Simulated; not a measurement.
# C, r2SCAN: a self-consistent calculation at fixed positions

Program: an electronic-structure code (development build), plane waves with its own PAW datasets. The system is an isolated atom, molecule or cluster in a periodic box.

## Input

Lengths are in Å, energies in eV and positions fractional. Keys for the starting density, mixing and convergence are left out.

```yaml
crystal:
  lattice:
    - [10.275028, 0.0, 0.0]
    - [0.0, 10.432521, 0.0]
    - [0.0, 0.0, 9.846702]
  atoms:
    - { symbol: C, position: [0.350971, 0.110393, 0.690246] }
kpoints:
  mp_grid: { grid: [1, 1, 1], shift: [0.0, 0.0, 0.0] }
magnetization:
  spin_polarized: false
scf:
  occupations: { method: fermi_dirac }
  lower_state_search: "off"
hamiltonian:
  pseudopotentials: { kind: paw }
  xc: r2scan
basis:
  ecutwfc: 500
```

## Result

- Free energy: -242.2300 eV per cell, -242.2300 eV per atom (its zero depends on the PAW datasets)
- Energy extrapolated to zero smearing: -242.0391 eV per cell
- Valence electrons: 4
- k-points at the start of the run: 1
- Spin: not polarised

Electrons near each atom are the smooth valence density's integral over a sphere (radii in Å: C 1.06). The spheres may overlap, only waves up to 11 Å⁻¹ are summed, and the values aren't ionic charges.

| Atom | Electrons |
|---|---|
| C 1 | 2.85 |

Long-wave Fourier components of the smooth valence density, as its integral over the cell times exp(-iG·r), in electrons:

| h k l | d, Å | Re | Im |
|---|---|---|---|
| 0 1 0 | 10.432 | 2.90 | -2.41 |
| 1 0 0 | 10.275 | -2.23 | -3.03 |
| 0 0 1 | 9.847 | -1.37 | 3.48 |
| 1 1 0 | 7.321 | -3.44 | -0.85 |
| 1 -1 0 | 7.321 | 0.21 | -3.54 |
| 0 1 1 | 7.161 | 1.10 | 3.35 |
| 0 1 -1 | 7.161 | -3.09 | -1.70 |
| 1 0 1 | 7.109 | 3.40 | -0.90 |
| 1 0 -1 | 7.109 | -1.87 | 2.98 |
| 1 1 1 | 5.875 | 1.93 | -2.71 |
| 1 1 -1 | 5.875 | 0.44 | 3.30 |
| 1 -1 1 | 5.875 | 3.02 | 1.40 |
| 1 -1 -1 | 5.875 | -3.16 | 1.03 |
| 0 2 0 | 5.216 | 0.58 | -3.12 |

This state isn't known to be the ground state.
